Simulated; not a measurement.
# Rb2O8H2, PBE: a self-consistent calculation at fixed positions

Program: an electronic-structure code (development build), plane waves with its own PAW datasets. The cell is a known structure type with other elements put in, then strained and with its atoms displaced. It was generated, and needn't be a real material.

## Input

Lengths are in Å, energies in eV and positions fractional. Keys for the starting density, mixing and convergence are left out.

```yaml
crystal:
  lattice:
    - [-0.298283, 5.669271, -0.048048]
    - [7.034419, 2.796089, -0.029984]
    - [0.932541, 0.027786, -3.735174]
  atoms:
    - { symbol: Rb, position: [0.318553, 0.330459, 0.696271] }
    - { symbol: Rb, position: [0.686648, 0.671489, 0.298528] }
    - { symbol: O, position: [0.792806, 0.388082, 0.907899] }
    - { symbol: O, position: [0.199033, 0.62227, 0.093849] }
    - { symbol: O, position: [0.704803, 0.144068, 0.25503] }
    - { symbol: O, position: [0.285903, 0.844531, 0.726234] }
    - { symbol: O, position: [0.106011, 0.142805, 0.27164] }
    - { symbol: O, position: [0.897004, 0.844678, 0.743656] }
    - { symbol: O, position: [0.884511, 0.230304, 0.131345] }
    - { symbol: O, position: [0.105446, 0.780294, 0.87169] }
    - { symbol: H, position: [0.790256, 0.052949, 0.43155] }
    - { symbol: H, position: [0.183364, 0.959201, 0.526028] }
kpoints:
  mp_grid: { grid: [4, 3, 5], shift: [0.0, 0.5, 0.0] }
magnetization:
  spin_polarized: false
scf:
  occupations: { method: fermi_dirac }
  lower_state_search: "off"
hamiltonian:
  pseudopotentials: { kind: paw }
  xc: pbe
basis:
  ecutwfc: 420
```

## Result

- Free energy: -11083.1259 eV per cell, -923.5938 eV per atom (its zero depends on the PAW datasets)
- Energy extrapolated to zero smearing: -11083.1125 eV per cell
- Valence electrons: 68
- k-points at the start of the run: 31
- Spin: not polarised

Electrons near each atom are the smooth valence density's integral over a sphere (radii in Å: Rb 1.40, O 0.95, H 0.66). The spheres may overlap, only waves up to 11 Å⁻¹ are summed, and the values aren't ionic charges.

| Atom | Electrons |
|---|---|
| Rb 1 | 7.50 |
| Rb 2 | 7.51 |
| O 3 | 6.04 |
| O 4 | 6.06 |
| O 5 | 6.04 |
| O 6 | 6.02 |
| O 7 | 6.02 |
| O 8 | 6.28 |
| O 9 | 6.59 |
| O 10 | 6.95 |
| H 11 | 1.40 |
| H 12 | 0.98 |

Long-wave Fourier components of the smooth valence density, as its integral over the cell times exp(-iG·r), in electrons:

| h k l | d, Å | Re | Im |
|---|---|---|---|
| 0 1 0 | 6.956 | 1.00 | 0.75 |
| 1 0 0 | 5.362 | 12.2 | 0.30 |
| 1 1 0 | 5.141 | 11.8 | 0.62 |
| 0 0 1 | 3.734 | 8.37 | -0.36 |
| 1 -1 0 | 3.700 | -2.11 | -1.27 |
| 0 1 1 | 3.685 | -15.5 | -0.35 |
| 1 2 0 | 3.487 | -1.16 | 0.66 |
| 0 2 0 | 3.478 | -17.5 | 0.02 |
| 1 1 1 | 3.186 | 0.17 | 0.80 |
| 1 0 -1 | 3.182 | -3.30 | 0.92 |
| 0 1 -1 | 2.999 | 4.45 | 0.76 |
| 1 0 1 | 2.959 | 15.9 | 1.17 |
| 0 2 1 | 2.925 | -32.6 | -0.49 |
| 1 -1 -1 | 2.908 | -23.9 | -0.98 |

This state isn't known to be the ground state.
